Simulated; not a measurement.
# Mn2In4Se8, PBE: a self-consistent calculation at fixed positions

Program: an electronic-structure code (development build), plane waves with its own PAW datasets. The cell is a slab in vacuum. It was generated, and needn't be a real material.

## Input

Lengths are in Å, energies in eV and positions fractional. Keys for the starting density, mixing and convergence are left out.

```yaml
crystal:
  lattice:
    - [8.126768, 0.0, 0.0]
    - [0.128831, -11.291022, 0.0]
    - [0.0, 0.0, 11.809461]
  atoms:
    - { symbol: Mn, position: [0.106932, 0.118081, 0.075001] }
    - { symbol: Mn, position: [0.616155, 0.373975, 0.082576] }
    - { symbol: In, position: [0.364152, 0.752037, 0.072272] }
    - { symbol: In, position: [0.61862, 0.01191, 0.244862] }
    - { symbol: In, position: [0.866964, 0.746273, 0.075838] }
    - { symbol: In, position: [0.109973, 0.50615, 0.230467] }
    - { symbol: Se, position: [0.874503, 0.508765, 0.076268] }
    - { symbol: Se, position: [0.110766, 0.279879, 0.258768] }
    - { symbol: Se, position: [0.343423, 0.507175, 0.075833] }
    - { symbol: Se, position: [0.606842, 0.77235, 0.224836] }
    - { symbol: Se, position: [0.112353, 0.752685, 0.23153] }
    - { symbol: Se, position: [0.854793, 0.98949, 0.072898] }
    - { symbol: Se, position: [0.613668, 0.261245, 0.250809] }
    - { symbol: Se, position: [0.386608, 0.989585, 0.072147] }
kpoints:
  mp_grid: { grid: [3, 2, 1], shift: [0.5, 0.5, 0.0] }
magnetization:
  spin_polarized: false
scf:
  occupations: { method: fermi_dirac }
  lower_state_search: "off"
hamiltonian:
  pseudopotentials: { kind: paw }
  xc: pbe
basis:
  ecutwfc: 420
```

## Result

- Free energy: -73936.8153 eV per cell, -5281.2011 eV per atom (its zero depends on the PAW datasets)
- Energy extrapolated to zero smearing: -73936.4022 eV per cell
- Valence electrons: 210
- k-points at the start of the run: 3
- Spin: not polarised

Electrons near each atom are the smooth valence density's integral over a sphere (radii in Å: Mn 1.40, In 1.40, Se 1.40). The spheres may overlap, only waves up to 11 Å⁻¹ are summed, and the values aren't ionic charges.

| Atom | Electrons |
|---|---|
| Mn 1 | 13.85 |
| Mn 2 | 14.03 |
| In 3 | 11.36 |
| In 4 | 11.31 |
| In 5 | 11.36 |
| In 6 | 11.43 |
| Se 7 | 14.94 |
| Se 8 | 14.80 |
| Se 9 | 14.90 |
| Se 10 | 14.94 |
| Se 11 | 14.90 |
| Se 12 | 14.90 |
| Se 13 | 14.82 |
| Se 14 | 14.88 |

Long-wave Fourier components of the smooth valence density, as its integral over the cell times exp(-iG·r), in electrons:

| h k l | d, Å | Re | Im |
|---|---|---|---|
| 0 0 1 | 11.809 | 108 | -140 |
| 0 1 0 | 11.291 | -1.24 | 7.80 |
| 0 1 1 | 8.161 | 2.66 | 14.5 |
| 0 1 -1 | 8.161 | -2.04 | 9.73 |
| 1 0 0 | 8.126 | 1.05 | 0.96 |
| 1 0 1 | 6.694 | 1.66 | 0.06 |
| 1 0 -1 | 6.694 | -0.71 | 0.86 |
| 1 1 0 | 6.632 | -6.86 | 8.72 |
| 1 -1 0 | 6.560 | -11.5 | 6.84 |
| 0 0 2 | 5.905 | -16.1 | -95.3 |
| 1 1 1 | 5.782 | 21.2 | 5.31 |
| 1 1 -1 | 5.782 | -5.05 | -18.1 |
| 1 -1 1 | 5.735 | 17.1 | 9.17 |
| 1 -1 -1 | 5.735 | -3.96 | -22.4 |

This state isn't known to be the ground state.
